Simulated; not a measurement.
# Pt5Li4Hf3, r2SCAN: a self-consistent calculation at fixed positions

Program: an electronic-structure code (development build), plane waves with its own PAW datasets. The cell is a stack of two films. It was generated, and needn't be a real material.

## Input

Lengths are in Å, energies in eV and positions fractional. Keys for the starting density, mixing and convergence are left out.

```yaml
crystal:
  lattice:
    - [3.682138, -0.001707, -0.003143]
    - [0.001356, -2.881113, 0.009885]
    - [-0.014716, -0.058259, 16.983674]
  atoms:
    - { symbol: Pt, position: [0.852459, 0.221869, 0.105972] }
    - { symbol: Pt, position: [0.413171, 0.256612, 0.322953] }
    - { symbol: Li, position: [0.37289, 0.699371, 0.174822] }
    - { symbol: Li, position: [0.90325, 0.777221, 0.390135] }
    - { symbol: Li, position: [0.440823, 0.718067, 0.026094] }
    - { symbol: Li, position: [0.892778, 0.712387, 0.256449] }
    - { symbol: Hf, position: [0.364409, 0.984096, 0.492913] }
    - { symbol: Hf, position: [0.357531, 0.024114, 0.67864] }
    - { symbol: Hf, position: [0.371662, 0.008776, 0.845763] }
    - { symbol: Pt, position: [0.877594, 0.574629, 0.581127] }
    - { symbol: Pt, position: [0.803847, 0.459868, 0.762569] }
    - { symbol: Pt, position: [0.83738, 0.535259, 0.943055] }
kpoints:
  mp_grid: { grid: [5, 6, 1], shift: [0.5, 0.5, 0.0] }
magnetization:
  spin_polarized: false
scf:
  occupations: { method: fermi_dirac }
  lower_state_search: "off"
hamiltonian:
  pseudopotentials: { kind: paw }
  xc: r2scan
basis:
  ecutwfc: 500
```

## Result

- Free energy: -110709.2955 eV per cell, -9225.7746 eV per atom (its zero depends on the PAW datasets)
- Energy extrapolated to zero smearing: -110709.2038 eV per cell
- Valence electrons: 180
- k-points at the start of the run: 15
- Spin: not polarised

Electrons near each atom are the smooth valence density's integral over a sphere (radii in Å: Pt 1.40, Li 1.40, Hf 1.40). The spheres may overlap, only waves up to 11 Å⁻¹ are summed, and the values aren't ionic charges.

| Atom | Electrons |
|---|---|
| Pt 1 | 16.95 |
| Pt 2 | 17.01 |
| Li 3 | 3.07 |
| Li 4 | 3.25 |
| Li 5 | 3.65 |
| Li 6 | 3.13 |
| Hf 7 | 24.15 |
| Hf 8 | 24.39 |
| Hf 9 | 24.34 |
| Pt 10 | 17.30 |
| Pt 11 | 17.54 |
| Pt 12 | 17.10 |

Long-wave Fourier components of the smooth valence density, as its integral over the cell times exp(-iG·r), in electrons:

| h k l | d, Å | Re | Im |
|---|---|---|---|
| 0 0 1 | 16.983 | -11.7 | 40.8 |
| 0 0 2 | 8.492 | -2.29 | 2.04 |
| 0 0 3 | 5.661 | -9.35 | -0.44 |
| 0 0 4 | 4.246 | -5.52 | -11.5 |
| 1 0 0 | 3.682 | -22.1 | -8.41 |
| 1 0 -1 | 3.600 | 10.1 | 31.8 |
| 1 0 1 | 3.597 | 21.4 | 18.4 |
| 0 0 5 | 3.397 | -35.2 | 4.37 |
| 1 0 -2 | 3.380 | -1.86 | 24.5 |
| 1 0 2 | 3.376 | 23.5 | -12.2 |
| 1 0 -3 | 3.089 | 1.69 | 2.28 |
| 1 0 3 | 3.084 | 3.85 | 9.47 |
| 0 1 0 | 2.881 | 20.9 | -11.0 |
| 0 1 1 | 2.844 | -23.8 | 4.37 |

This state isn't known to be the ground state.
